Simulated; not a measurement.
# NiCr2S4, PBE: a self-consistent calculation at fixed positions

Program: an electronic-structure code (development build), plane waves with its own PAW datasets. The cell is strained, with displaced atoms. It was generated, and needn't be a real material.

## Input

Lengths are in Å, energies in eV and positions fractional. Keys for the starting density, mixing and convergence are left out.

```yaml
crystal:
  lattice:
    - [0.004037, 3.366305, 0.07036]
    - [5.91088, 0.007012, 0.09612]
    - [-2.941969, 1.565195, -5.686134]
  atoms:
    - { symbol: Ni, position: [0.518307, 0.51286, 0.999206], spin: 2, spin_axis: [1.0, 0.0, 0.0] }
    - { symbol: Cr, position: [0.257355, 0.76061, 0.517278], spin: 3, spin_axis: [-0.5, 0.86602, 0.0] }
    - { symbol: Cr, position: [0.763538, 0.252521, 0.476139], spin: 3, spin_axis: [-0.49999, -0.86603, 0.0] }
    - { symbol: S, position: [0.837214, 0.427171, 0.255492] }
    - { symbol: S, position: [0.053846, 0.557017, 0.781302] }
    - { symbol: S, position: [0.430098, 0.940132, 0.240428] }
    - { symbol: S, position: [0.608276, 0.044896, 0.746779] }
kpoints:
  mp_grid: { grid: [6, 4, 3], shift: [0.5, 0.0, 0.0] }
magnetization:
  noncollinear: true
  spin_orbit: false
scf:
  occupations: { method: fermi_dirac }
hamiltonian:
  pseudopotentials: { kind: paw }
  xc: pbe
basis:
  ecutwfc: 420
```

## Result

- Free energy: -16206.4622 eV per cell, -2315.2089 eV per atom (its zero depends on the PAW datasets)
- Energy extrapolated to zero smearing: -16206.4046 eV per cell
- Valence electrons: 70
- k-points at the start of the run: 36
- Spin: spinor wavefunctions
- Total spin moment of the cell: about (-4.1, 0.3, 0.0) μB

Electrons near each atom are the smooth valence density's integral over a sphere (radii in Å: Ni 1.38, Cr 1.40, S 1.32). The spheres may overlap, only waves up to 11 Å⁻¹ are summed, and the values aren't ionic charges. The spin moments are the program's own, under a smooth weight round each atom that overlaps its neighbours', so an atom can show some of a neighbour's spin and they needn't add up to the total.

| Atom | Electrons | Spin moment (x, y, z), μB |
|---|---|---|
| Ni 1 | 17.81 | 0.73, -0.05, 0.00 |
| Cr 2 | 13.39 | -2.45, 0.17, 0.00 |
| Cr 3 | 13.58 | -2.26, 0.14, 0.00 |
| S 4 | 5.51 | 0.01, 0.00, 0.00 |
| S 5 | 5.48 | 0.11, -0.01, 0.00 |
| S 6 | 5.41 | 0.10, -0.01, 0.00 |
| S 7 | 5.41 | 0.05, 0.00, 0.00 |

Long-wave Fourier components of the smooth valence density, as the integral over the cell of the density times exp(-iG·r), in electrons:

| h k l | d, Å | Re | Im |
|---|---|---|---|
| 0 0 1 | 5.669 | -6.89 | -0.48 |
| 0 1 -1 | 5.272 | -13.5 | 1.70 |
| 0 1 0 | 5.211 | -15.2 | 1.27 |
| 1 0 0 | 3.262 | -14.2 | 3.79 |
| 0 1 -2 | 3.205 | -18.5 | 3.43 |
| 1 0 1 | 3.190 | -10.9 | 2.56 |
| 0 1 1 | 3.164 | -17.6 | 1.49 |
| 0 2 -1 | 2.955 | 25.3 | -5.10 |
| 1 1 0 | 2.926 | 26.1 | -5.33 |
| 1 -1 1 | 2.921 | 28.8 | -0.62 |
| 0 0 2 | 2.834 | 21.4 | 1.61 |
| 1 1 -1 | 2.647 | 1.76 | 1.01 |
| 0 2 -2 | 2.636 | -10.3 | -1.22 |
| 1 -1 0 | 2.627 | -11.9 | -0.49 |

This state isn't known to be the ground state.
